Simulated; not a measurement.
# Rb2NaCrF6, PBE: a self-consistent calculation at fixed positions

Program: an electronic-structure code (development build), plane waves with its own PAW datasets. The cell is a slab in vacuum. It was generated, and needn't be a real material.

## Input

Lengths are in Å, energies in eV and positions fractional. Keys for the starting density, mixing and convergence are left out.

```yaml
crystal:
  lattice:
    - [5.716035, 0.0, 0.0]
    - [2.72393, -4.955022, 0.0]
    - [0.0, 0.0, 14.306183]
  atoms:
    - { symbol: Rb, position: [0.31107, 0.288844, 0.041151] }
    - { symbol: Rb, position: [0.999638, 0.927349, 0.212639] }
    - { symbol: Na, position: [0.670123, 0.603357, 0.123816] }
    - { symbol: Cr, position: [0.346702, 0.254293, 0.297168], spin: 3.0 }
    - { symbol: F, position: [0.836796, 0.247353, 0.040335] }
    - { symbol: F, position: [0.488396, 0.395242, 0.216954] }
    - { symbol: F, position: [0.493687, 0.932632, 0.219837] }
    - { symbol: F, position: [0.811386, 0.795828, 0.040354] }
    - { symbol: F, position: [0.283684, 0.802651, 0.037691] }
    - { symbol: F, position: [0.034839, 0.394614, 0.221963] }
kpoints:
  mp_grid: { grid: [4, 4, 1], shift: [0.0, 0.0, 0.0] }
magnetization:
  spin_polarized: true
scf:
  occupations: { method: fermi_dirac }
hamiltonian:
  pseudopotentials: { kind: paw }
  xc: pbe
basis:
  ecutwfc: 420
```

## Result

- Free energy: -16251.4478 eV per cell, -1625.1448 eV per atom (its zero depends on the PAW datasets)
- Energy extrapolated to zero smearing: -16251.3430 eV per cell
- Valence electrons: 83
- k-points at the start of the run: 10
- Spin: collinear
- Total spin moment of the cell: about 3.0 μB

Electrons near each atom are the smooth valence density's integral over a sphere (radii in Å: Rb 1.40, Na 1.40, Cr 1.40, F 0.96). The spheres may overlap, only waves up to 11 Å⁻¹ are summed, and the values aren't ionic charges. The spin moments are the program's own, from other spheres that don't overlap.

| Atom | Electrons | Spin moment, μB |
|---|---|---|
| Rb 1 | 7.47 | 0.00 |
| Rb 2 | 7.48 | 0.00 |
| Na 3 | 8.71 | 0.00 |
| Cr 4 | 13.72 | 2.63 |
| F 5 | 6.56 | -0.31 |
| F 6 | 6.73 | 0.03 |
| F 7 | 6.70 | 0.04 |
| F 8 | 6.58 | -0.29 |
| F 9 | 6.55 | -0.32 |
| F 10 | 6.71 | 0.03 |

Long-wave Fourier components of the smooth valence density, as the integral over the cell of the density times exp(-iG·r), in electrons:

| h k l | d, Å | Re | Im |
|---|---|---|---|
| 0 0 1 | 14.306 | 37.2 | -55.2 |
| 0 0 2 | 7.153 | -11.4 | -25.9 |
| 1 0 0 | 5.009 | -8.46 | -5.51 |
| 0 1 0 | 4.955 | -2.53 | -9.57 |
| 1 1 0 | 4.893 | -10.6 | 1.82 |
| 0 0 3 | 4.769 | 7.88 | 5.33 |
| 1 0 1 | 4.728 | -5.05 | 15.2 |
| 1 0 -1 | 4.728 | 7.74 | -2.10 |
| 0 1 1 | 4.682 | -11.5 | 8.88 |
| 0 1 -1 | 4.682 | 9.02 | 3.32 |
| 1 1 1 | 4.630 | 5.89 | 4.89 |
| 1 1 -1 | 4.630 | 0.27 | -16.6 |
| 1 0 2 | 4.103 | 18.3 | 8.28 |
| 1 0 -2 | 4.103 | -3.02 | 9.91 |

This state isn't known to be the ground state.
